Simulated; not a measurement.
# Ge3Zn3Li3, a composed functional: a self-consistent calculation at fixed positions

Program: an electronic-structure code (development build), plane waves with its own PAW datasets. The cell is a slab in vacuum. It was generated, and needn't be a real material.

## Input

Lengths are in Å, energies in eV and positions fractional. Keys for the starting density, mixing and convergence are left out.

```yaml
crystal:
  lattice:
    - [9.334882, 0.0, 0.0]
    - [-0.000247, -4.262233, 0.0]
    - [0.0, 0.0, 16.560253]
  atoms:
    - { symbol: Ge, position: [0.002524, 0.252043, 0.102125] }
    - { symbol: Zn, position: [0.310904, 0.314684, 0.11367] }
    - { symbol: Zn, position: [0.716871, 0.257189, 0.130444] }
    - { symbol: Li, position: [0.522302, 0.741478, 0.180473] }
    - { symbol: Zn, position: [0.028961, 0.74125, 0.034426] }
    - { symbol: Li, position: [0.172339, 0.750809, 0.184833] }
    - { symbol: Li, position: [0.850983, 0.674696, 0.194687] }
    - { symbol: Ge, position: [0.315025, 0.765603, 0.055371] }
    - { symbol: Ge, position: [0.623205, 0.80548, 0.044564] }
kpoints:
  mp_grid: { grid: [2, 4, 1], shift: [0.5, 0.5, 0.0] }
magnetization:
  spin_polarized: false
scf:
  occupations: { method: fermi_dirac }
  lower_state_search: "off"
hamiltonian:
  pseudopotentials: { kind: paw }
  xc: { exchange: b88, correlation: lyp }
basis:
  ecutwfc: 420
```

## Result

- Free energy: -23514.0436 eV per cell, -2612.6715 eV per atom (its zero depends on the PAW datasets)
- Energy extrapolated to zero smearing: -23513.9574 eV per cell
- Valence electrons: 87
- k-points at the start of the run: 4
- Spin: not polarised

Electrons near each atom are the smooth valence density's integral over a sphere (radii in Å: Ge 1.40, Zn 1.40, Li 1.40). The spheres may overlap, only waves up to 11 Å⁻¹ are summed, and the values aren't ionic charges.

| Atom | Electrons |
|---|---|
| Ge 1 | 12.93 |
| Zn 2 | 11.44 |
| Zn 3 | 11.17 |
| Li 4 | 2.58 |
| Zn 5 | 11.20 |
| Li 6 | 2.63 |
| Li 7 | 2.55 |
| Ge 8 | 13.06 |
| Ge 9 | 12.63 |

Long-wave Fourier components of the smooth valence density, as the integral over the cell of the density times exp(-iG·r), in electrons:

| h k l | d, Å | Re | Im |
|---|---|---|---|
| 0 0 1 | 16.560 | 69.3 | -43.7 |
| 1 0 0 | 9.335 | 3.28 | -4.43 |
| 0 0 2 | 8.280 | 30.6 | -61.4 |
| 1 0 1 | 8.132 | 1.82 | -6.79 |
| 1 0 -1 | 8.132 | 3.25 | -3.41 |
| 1 0 2 | 6.194 | -2.24 | -7.99 |
| 1 0 -2 | 6.194 | 4.16 | -3.43 |
| 0 0 3 | 5.520 | -2.48 | -50.9 |
| 1 0 3 | 4.752 | -6.99 | -5.82 |
| 1 0 -3 | 4.752 | 6.15 | -2.16 |
| 2 0 0 | 4.667 | -3.05 | -4.52 |
| 2 0 1 | 4.492 | -0.38 | 0.29 |
| 2 0 -1 | 4.492 | -0.41 | -9.68 |
| 0 1 0 | 4.262 | -1.16 | 7.54 |

This state isn't known to be the ground state.
